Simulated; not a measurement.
# Na2As4InTlK4, a composed functional: a self-consistent calculation at fixed positions

Program: an electronic-structure code (development build), plane waves with its own PAW datasets. The cell is a crystal's, with a point defect. It was generated, and needn't be a real material.

## Input

Lengths are in Å, energies in eV and positions fractional. Keys for the starting density, mixing and convergence are left out.

```yaml
crystal:
  lattice:
    - [0.147793, 0.005022, 6.667586]
    - [7.069484, -0.006391, 0.147531]
    - [3.453631, 8.159159, -3.254368]
  atoms:
    - { symbol: Na, position: [0.256875, 0.022586, 0.992258] }
    - { symbol: Na, position: [0.779942, 0.036791, 0.985287] }
    - { symbol: As, position: [0.589499, 0.583712, 0.213062] }
    - { symbol: As, position: [0.391039, 0.389633, 0.796613] }
    - { symbol: As, position: [0.85558, 0.815318, 0.786709] }
    - { symbol: As, position: [0.138831, 0.179887, 0.240004] }
    - { symbol: In, position: [0.772639, 0.523468, 0.003659] }
    - { symbol: Tl, position: [0.265741, 0.507461, 0.013056] }
    - { symbol: K, position: [0.810915, 0.445781, 0.639396] }
    - { symbol: K, position: [0.193778, 0.624585, 0.340435] }
    - { symbol: K, position: [0.686308, 0.02512, 0.366472] }
    - { symbol: K, position: [0.343752, 0.905141, 0.65167] }
kpoints:
  mp_grid: { grid: [3, 3, 3], shift: [0.0, 0.0, 0.5] }
magnetization:
  spin_polarized: false
scf:
  occupations: { method: fermi_dirac }
  lower_state_search: "off"
hamiltonian:
  pseudopotentials: { kind: paw }
  xc: { exchange: { b88: 0.34, rpw86: 0.66 }, correlation: pbe }
basis:
  ecutwfc: 420
```

## Result

- Free energy: -45868.8452 eV per cell, -3822.4038 eV per atom (its zero depends on the PAW datasets)
- Energy extrapolated to zero smearing: -45868.8363 eV per cell
- Valence electrons: 140
- k-points at the start of the run: 14
- Spin: not polarised

Electrons near each atom are the smooth valence density's integral over a sphere (radii in Å: Na 1.40, As 1.40, In 1.40, Tl 1.40, K 1.40). The spheres may overlap, only waves up to 11 Å⁻¹ are summed, and the values aren't ionic charges.

| Atom | Electrons |
|---|---|
| Na 1 | 8.26 |
| Na 2 | 8.27 |
| As 3 | 14.01 |
| As 4 | 13.92 |
| As 5 | 14.02 |
| As 6 | 13.90 |
| In 7 | 11.43 |
| Tl 8 | 11.33 |
| K 9 | 7.83 |
| K 10 | 7.83 |
| K 11 | 7.82 |
| K 12 | 7.85 |

Long-wave Fourier components of the smooth valence density, as its integral over the cell times exp(-iG·r), in electrons:

| h k l | d, Å | Re | Im |
|---|---|---|---|
| 0 0 1 | 8.165 | 32.5 | -0.65 |
| 0 1 0 | 6.488 | -16.0 | 3.25 |
| 0 1 1 | 6.479 | -18.7 | -0.85 |
| 1 0 0 | 6.173 | -5.02 | -0.51 |
| 1 0 -1 | 6.166 | 7.19 | -0.07 |
| 1 1 0 | 4.955 | -1.91 | -0.47 |
| 1 -1 -1 | 4.746 | 4.47 | -0.46 |
| 0 1 -1 | 4.316 | -2.09 | -3.92 |
| 0 1 2 | 4.308 | 3.85 | 6.56 |
| 1 1 -1 | 4.236 | 24.0 | 7.60 |
| 1 1 1 | 4.236 | -23.4 | -2.39 |
| 1 0 1 | 4.218 | -7.06 | -0.76 |
| 1 0 -2 | 4.212 | 3.77 | 1.48 |
| 1 -1 0 | 4.107 | 29.2 | 0.06 |

This state isn't known to be the ground state.
